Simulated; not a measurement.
# Nb5Sr2O9, a composed functional: a self-consistent calculation at fixed positions

Program: an electronic-structure code (development build), plane waves with its own PAW datasets. The cell is strained, with displaced atoms. It was generated, and needn't be a real material.

## Input

Lengths are in Å, energies in eV and positions fractional. Keys for the starting density, mixing and convergence are left out.

```yaml
crystal:
  lattice:
    - [4.11386, 0.097914, 0.01164]
    - [0.097914, 4.223895, -0.017874]
    - [0.033847, -0.051976, 12.245788]
  atoms:
    - { symbol: Nb, position: [0.021126, 0.511686, 0.508681] }
    - { symbol: Nb, position: [0.523865, 0.998716, 0.497111] }
    - { symbol: Nb, position: [0.500419, 0.501622, 0.32817] }
    - { symbol: Nb, position: [0.498851, 0.509198, 0.672123] }
    - { symbol: Nb, position: [0.507184, 0.511502, 0.996258] }
    - { symbol: Sr, position: [0.987721, 0.991158, 0.173289] }
    - { symbol: Sr, position: [0.015078, 0.034543, 0.831592] }
    - { symbol: O, position: [0.487348, 0.012812, 0.99495] }
    - { symbol: O, position: [0.009969, 0.508112, 0.994815] }
    - { symbol: O, position: [0.490756, 0.484058, 0.164925] }
    - { symbol: O, position: [0.493701, 0.493562, 0.837501] }
    - { symbol: O, position: [0.510268, 0.994447, 0.337514] }
    - { symbol: O, position: [0.0043, 0.505659, 0.330772] }
    - { symbol: O, position: [0.510379, 0.996821, 0.67182] }
    - { symbol: O, position: [0.989329, 0.498672, 0.674674] }
    - { symbol: O, position: [0.999271, 0.014103, 0.508086] }
kpoints:
  mp_grid: { grid: [5, 4, 2], shift: [0.5, 0.5, 0.5] }
magnetization:
  spin_polarized: false
scf:
  occupations: { method: gaussian, width: 0.0164 }
  lower_state_search: "off"
hamiltonian:
  pseudopotentials: { kind: paw }
  xc: { exchange: { rpw86: 0.11, rpbe: 0.89 }, correlation: pbe }
basis:
  ecutwfc: 420
```

## Result

- Free energy: -35066.2328 eV per cell, -2191.6396 eV per atom (its zero depends on the PAW datasets)
- Energy extrapolated to zero smearing: -35066.2318 eV per cell
- Valence electrons: 139
- k-points at the start of the run: 20
- Spin: not polarised

Electrons near each atom are the smooth valence density's integral over a sphere (radii in Å: Nb 1.40, Sr 1.40, O 0.95). The spheres may overlap, only waves up to 11 Å⁻¹ are summed, and the values aren't ionic charges.

| Atom | Electrons |
|---|---|
| Nb 1 | 11.77 |
| Nb 2 | 11.96 |
| Nb 3 | 11.82 |
| Nb 4 | 11.82 |
| Nb 5 | 11.77 |
| Sr 6 | 7.96 |
| Sr 7 | 7.99 |
| O 8 | 5.68 |
| O 9 | 5.72 |
| O 10 | 5.74 |
| O 11 | 5.78 |
| O 12 | 5.81 |
| O 13 | 5.77 |
| O 14 | 5.75 |
| O 15 | 5.81 |
| O 16 | 5.85 |

Long-wave Fourier components of the smooth valence density, as its integral over the cell times exp(-iG·r), in electrons:

| h k l | d, Å | Re | Im |
|---|---|---|---|
| 0 0 1 | 12.245 | -14.6 | 1.53 |
| 0 0 2 | 6.123 | 11.6 | 0.80 |
| 0 1 0 | 4.220 | -20.0 | 0.06 |
| 1 0 0 | 4.110 | -19.7 | 0.04 |
| 0 0 3 | 4.082 | 11.6 | 2.73 |
| 0 1 -1 | 4.001 | -6.09 | -0.54 |
| 0 1 1 | 3.979 | -3.95 | -1.83 |
| 1 0 1 | 3.904 | -3.88 | -0.71 |
| 1 0 -1 | 3.890 | -5.01 | -1.80 |
| 0 1 -2 | 3.489 | 3.67 | 0.56 |
| 0 1 2 | 3.461 | 5.79 | 1.29 |
| 1 0 2 | 3.422 | 4.50 | -2.28 |
| 1 0 -2 | 3.403 | 2.77 | 1.59 |
| 0 0 4 | 3.061 | 12.2 | 1.03 |

This state isn't known to be the ground state.
